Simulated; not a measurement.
# CdO2Re2, a composed functional: a self-consistent calculation at fixed positions

Program: an electronic-structure code (development build), plane waves with its own PAW datasets. The cell is a known structure type with other elements put in, at an estimated volume. It was generated, and needn't be a real material.

## Input

Lengths are in Å, energies in eV and positions fractional. Keys for the starting density, mixing and convergence are left out.

```yaml
crystal:
  lattice:
    - [-3.59304208, 0.0, 0.0]
    - [0.0, -3.71918979, 3.71918979]
    - [0.0, 3.71918979, 3.71918979]
  atoms:
    - { symbol: Cd, position: [0.0, 0.0, 0.0] }
    - { symbol: O, position: [0.0, 0.75, 0.25] }
    - { symbol: O, position: [0.0, 0.25, 0.75] }
    - { symbol: Re, position: [0.5, 0.233, 0.233] }
    - { symbol: Re, position: [0.5, 0.767, 0.767] }
kpoints:
  mp_grid: { grid: [5, 4, 4], shift: [0.0, 0.0, 0.0] }
magnetization:
  spin_polarized: false
scf:
  occupations: { method: fermi_dirac }
  lower_state_search: "off"
hamiltonian:
  pseudopotentials: { kind: paw }
  xc: { exchange: { pbe: 0.67, slater: 0.33 }, correlation: pbesol }
basis:
  ecutwfc: 420
```

## Result

- Free energy: -30839.9847 eV per cell, -6167.9969 eV per atom (its zero depends on the PAW datasets)
- Energy extrapolated to zero smearing: -30839.7783 eV per cell
- Valence electrons: 62
- k-points at the start of the run: 21
- Spin: not polarised

Electrons near each atom are the smooth valence density's integral over a sphere (radii in Å: Cd 1.40, O 0.95, Re 1.40). The spheres may overlap, only waves up to 11 Å⁻¹ are summed, and the values aren't ionic charges.

| Atom | Electrons |
|---|---|
| Cd 1 | 20.10 |
| O 2 | 5.43 |
| O 3 | 5.43 |
| Re 4 | 13.11 |
| Re 5 | 13.11 |

Long-wave Fourier components of the smooth valence density, as its integral over the cell times exp(-iG·r), in electrons:

| h k l | d, Å | Re | Im |
|---|---|---|---|
| 0 0 1 | 5.260 | 19.8 | 0.00 |
| 0 1 0 | 5.260 | 19.8 | 0.00 |
| 0 1 1 | 3.719 | 5.82 | 0.00 |
| 0 1 -1 | 3.719 | 24.8 | 0.00 |
| 1 0 0 | 3.593 | 5.47 | 0.00 |
| 1 0 1 | 2.967 | 11.4 | 0.00 |
| 1 0 -1 | 2.967 | 11.4 | 0.00 |
| 1 1 0 | 2.967 | 11.4 | 0.00 |
| 1 -1 0 | 2.967 | 11.4 | 0.00 |
| 0 0 2 | 2.630 | -9.53 | 0.00 |
| 0 2 0 | 2.630 | -9.53 | 0.00 |
| 1 1 1 | 2.584 | 32.9 | 0.00 |
| 1 1 -1 | 2.584 | -9.58 | 0.00 |
| 1 -1 1 | 2.584 | -9.58 | 0.00 |

This state isn't known to be the ground state.
